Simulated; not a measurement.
# CeCu5, PBE with spin-orbit coupling: a self-consistent calculation at fixed positions

Program: an electronic-structure code (development build), plane waves with its own PAW datasets. The cell matches entry 1524545 of the Crystallography Open Database, at 0.977 times its volume per atom.

## Input

Lengths are in Å, energies in eV and positions fractional. Keys for the starting density, mixing and convergence are left out.

```yaml
crystal:
  lattice:
    - [5.09159649, 0.0, 0.0]
    - [-2.54579824, 4.40945553, 0.0]
    - [0.0, 0.0, 4.09232974]
  atoms:
    - { symbol: Ce, position: [0.0, 0.0, 0.0], spin: 1, spin_axis: [0.0, 0.0, 1.0] }
    - { symbol: Cu, position: [0.3333, 0.6667, 0.0], spin: 1, spin_axis: [0.0, 0.0, 1.0] }
    - { symbol: Cu, position: [0.6666, 0.3333, 0.0], spin: 1, spin_axis: [0.0, 0.0, 1.0] }
    - { symbol: Cu, position: [0.5, 0.0, 0.5], spin: 1, spin_axis: [0.0, 0.0, 1.0] }
    - { symbol: Cu, position: [0.5, 0.5, 0.5], spin: 1, spin_axis: [0.0, 0.0, 1.0] }
    - { symbol: Cu, position: [0.0, 0.5, 0.5], spin: 1, spin_axis: [0.0, 0.0, 1.0] }
kpoints:
  mp_grid: { grid: [4, 4, 5], shift: [0.0, 0.0, 0.0] }
magnetization:
  noncollinear: true
  spin_orbit: true
scf:
  occupations: { method: fermi_dirac, width: 0.0421 }
hamiltonian:
  pseudopotentials: { kind: paw_fr }
  xc: pbe
basis:
  ecutwfc: 420
```

## Result

- Free energy: -39709.8921 eV per cell, -6618.3153 eV per atom (its zero depends on the PAW datasets)
- Energy extrapolated to zero smearing: -39709.8648 eV per cell
- Valence electrons: 107
- k-points at the start of the run: 30
- Spin: spinor wavefunctions
- Total spin moment of the cell: about (0.0, 0.0, 0.4) μB

Electrons near each atom are the smooth valence density's integral over a sphere (radii in Å: Ce 1.40, Cu 1.40). The spheres may overlap, only waves up to 11 Å⁻¹ are summed, and the values aren't ionic charges. The spin moments are the program's own, under a smooth weight round each atom that overlaps its neighbours', so an atom can show some of a neighbour's spin and they needn't add up to the total.

| Atom | Electrons | Spin moment (x, y, z), μB |
|---|---|---|
| Ce 1 | 9.38 | 0.00, 0.00, 0.38 |
| Cu 2 | 18.73 | 0.00, 0.00, -0.01 |
| Cu 3 | 18.73 | 0.00, 0.00, -0.01 |
| Cu 4 | 18.75 | 0.00, 0.00, 0.00 |
| Cu 5 | 18.75 | 0.00, 0.00, 0.00 |
| Cu 6 | 18.75 | 0.00, 0.00, 0.00 |

Long-wave Fourier components of the smooth valence density, as its integral over the cell times exp(-iG·r), in electrons:

| h k l | d, Å | Re | Im |
|---|---|---|---|
| 0 1 0 | 4.410 | -25.9 | 0.00 |
| 1 -1 0 | 4.410 | -25.9 | -0.01 |
| 1 0 0 | 4.410 | -25.9 | -0.01 |
| 0 0 1 | 4.092 | -9.35 | 0.00 |
| 0 1 1 | 3.000 | 4.57 | 0.00 |
| 0 1 -1 | 3.000 | 4.57 | 0.00 |
| 1 0 1 | 3.000 | 4.56 | 0.00 |
| 1 0 -1 | 3.000 | 4.56 | 0.00 |
| 1 -1 1 | 3.000 | 4.56 | 0.00 |
| 1 -1 -1 | 3.000 | 4.56 | 0.00 |
| 1 1 0 | 2.546 | 16.6 | 0.01 |
| 1 -2 0 | 2.546 | 16.6 | 0.01 |
| 2 -1 0 | 2.546 | 16.6 | 0.02 |
| 0 2 0 | 2.205 | 26.6 | 0.00 |

This state isn't known to be the ground state. An open f shell has many self-consistent states, and a run often ends in a higher one.
